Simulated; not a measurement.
# Mg2Ge2Ba, PBE: a self-consistent calculation at fixed positions

Program: an electronic-structure code (development build), plane waves with its own PAW datasets. The cell matches entry 7222655 of the Crystallography Open Database, at 1.042 times its volume per atom.

## Input

Lengths are in Å, energies in eV and positions fractional. Keys for the starting density, mixing and convergence are left out.

```yaml
crystal:
  lattice:
    - [0.0, 4.734018, 0.0]
    - [4.734018, 0.0, 0.0]
    - [2.367009, 2.367009, -5.742658]
  atoms:
    - { symbol: Mg, position: [0.75, 0.25, 0.5] }
    - { symbol: Mg, position: [0.25, 0.75, 0.5] }
    - { symbol: Ge, position: [0.386, 0.386, 0.228] }
    - { symbol: Ge, position: [0.614, 0.614, 0.772] }
    - { symbol: Ba, position: [0.0, 0.0, 0.0] }
kpoints:
  mp_grid: { grid: [4, 4, 3], shift: [0.0, 0.0, 0.5] }
magnetization:
  spin_polarized: false
scf:
  occupations: { method: fermi_dirac }
  lower_state_search: "off"
hamiltonian:
  pseudopotentials: { kind: paw }
  xc: pbe
basis:
  ecutwfc: 420
```

## Result

- Free energy: -18389.4939 eV per cell, -3677.8988 eV per atom (its zero depends on the PAW datasets)
- Energy extrapolated to zero smearing: -18389.4579 eV per cell
- Valence electrons: 58
- k-points at the start of the run: 17
- Spin: not polarised

Electrons near each atom are the smooth valence density's integral over a sphere (radii in Å: Mg 1.40, Ge 1.40, Ba 1.40). The spheres may overlap, only waves up to 11 Å⁻¹ are summed, and the values aren't ionic charges.

| Atom | Electrons |
|---|---|
| Mg 1 | 8.92 |
| Mg 2 | 8.92 |
| Ge 3 | 12.90 |
| Ge 4 | 12.90 |
| Ba 5 | 7.37 |

Long-wave Fourier components of the smooth valence density, as its integral over the cell times exp(-iG·r), in electrons:

| h k l | d, Å | Re | Im |
|---|---|---|---|
| 0 0 1 | 5.743 | -7.08 | 0.00 |
| 0 1 0 | 4.377 | -11.8 | 0.00 |
| 0 1 1 | 4.377 | -11.8 | 0.00 |
| 1 0 0 | 4.377 | -11.8 | 0.00 |
| 1 0 1 | 4.377 | -11.8 | 0.00 |
| 1 1 1 | 3.348 | 9.75 | 0.00 |
| 1 -1 0 | 3.348 | 9.74 | 0.00 |
| 0 1 2 | 2.977 | 14.0 | 0.00 |
| 0 1 -1 | 2.977 | 14.0 | 0.00 |
| 1 0 2 | 2.977 | 14.0 | 0.00 |
| 1 0 -1 | 2.977 | 14.0 | 0.00 |
| 1 1 0 | 2.892 | 19.7 | 0.00 |
| 1 1 2 | 2.892 | 19.7 | 0.00 |
| 1 -1 1 | 2.892 | 19.7 | 0.00 |

This state isn't known to be the ground state.
